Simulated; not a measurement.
# Co2Ru4O8, PBE: a self-consistent calculation at fixed positions

Program: an electronic-structure code (development build), plane waves with its own PAW datasets. The cell is a known structure type with other elements put in, at an estimated volume. It was generated, and needn't be a real material.

## Input

Lengths are in Å, energies in eV and positions fractional. Keys for the starting density, mixing and convergence are left out.

```yaml
crystal:
  lattice:
    - [0.0, 4.219643, 4.219643]
    - [4.219643, 0.0, 4.219643]
    - [4.219643, 4.219643, 0.0]
  atoms:
    - { symbol: Co, position: [0.125, 0.125, 0.125] }
    - { symbol: Co, position: [0.875, 0.875, 0.875] }
    - { symbol: Ru, position: [0.5, 0.5, 0.5] }
    - { symbol: Ru, position: [0.0, 0.5, 0.5] }
    - { symbol: Ru, position: [0.5, 0.5, 0.0] }
    - { symbol: Ru, position: [0.5, 0.0, 0.5] }
    - { symbol: O, position: [0.261, 0.261, 0.261] }
    - { symbol: O, position: [0.283, 0.739, 0.739] }
    - { symbol: O, position: [0.261, 0.261, 0.717] }
    - { symbol: O, position: [0.739, 0.283, 0.739] }
    - { symbol: O, position: [0.717, 0.261, 0.261] }
    - { symbol: O, position: [0.739, 0.739, 0.739] }
    - { symbol: O, position: [0.261, 0.717, 0.261] }
    - { symbol: O, position: [0.739, 0.739, 0.283] }
kpoints:
  mp_grid: { grid: [4, 4, 4], shift: [0.0, 0.0, 0.0] }
magnetization:
  spin_polarized: false
scf:
  occupations: { method: fermi_dirac }
  lower_state_search: "off"
hamiltonian:
  pseudopotentials: { kind: paw }
  xc: pbe
basis:
  ecutwfc: 420
```

## Result

- Free energy: -38294.6432 eV per cell, -2735.3317 eV per atom (its zero depends on the PAW datasets)
- Energy extrapolated to zero smearing: -38294.3120 eV per cell
- Valence electrons: 146
- k-points at the start of the run: 8
- Spin: not polarised

Electrons near each atom are the smooth valence density's integral over a sphere (radii in Å: Co 1.39, Ru 1.40, O 0.95). The spheres may overlap, only waves up to 11 Å⁻¹ are summed, and the values aren't ionic charges.

| Atom | Electrons |
|---|---|
| Co 1 | 16.75 |
| Co 2 | 16.75 |
| Ru 3 | 15.72 |
| Ru 4 | 15.72 |
| Ru 5 | 15.72 |
| Ru 6 | 15.72 |
| O 7 | 5.74 |
| O 8 | 5.74 |
| O 9 | 5.74 |
| O 10 | 5.74 |
| O 11 | 5.74 |
| O 12 | 5.74 |
| O 13 | 5.74 |
| O 14 | 5.74 |

Long-wave Fourier components of the smooth valence density, as its integral over the cell times exp(-iG·r), in electrons:

| h k l | d, Å | Re | Im |
|---|---|---|---|
| 0 0 1 | 4.872 | -9.15 | 0.00 |
| 0 1 0 | 4.872 | -9.15 | 0.00 |
| 1 0 0 | 4.872 | -9.15 | 0.00 |
| 1 1 1 | 4.872 | 9.15 | 0.00 |
| 0 1 -1 | 2.984 | 25.6 | 0.00 |
| 1 0 -1 | 2.984 | 25.6 | 0.00 |
| 1 1 2 | 2.984 | -25.6 | 0.00 |
| 1 2 1 | 2.984 | -25.6 | 0.00 |
| 1 -1 0 | 2.984 | 25.6 | 0.00 |
| 2 1 1 | 2.984 | -25.6 | 0.00 |
| 1 1 -1 | 2.545 | 31.4 | 0.00 |
| 1 2 0 | 2.545 | -31.4 | 0.00 |
| 2 1 0 | 2.545 | -31.4 | 0.00 |
| 2 2 1 | 2.545 | -31.4 | 0.00 |

This state isn't known to be the ground state.
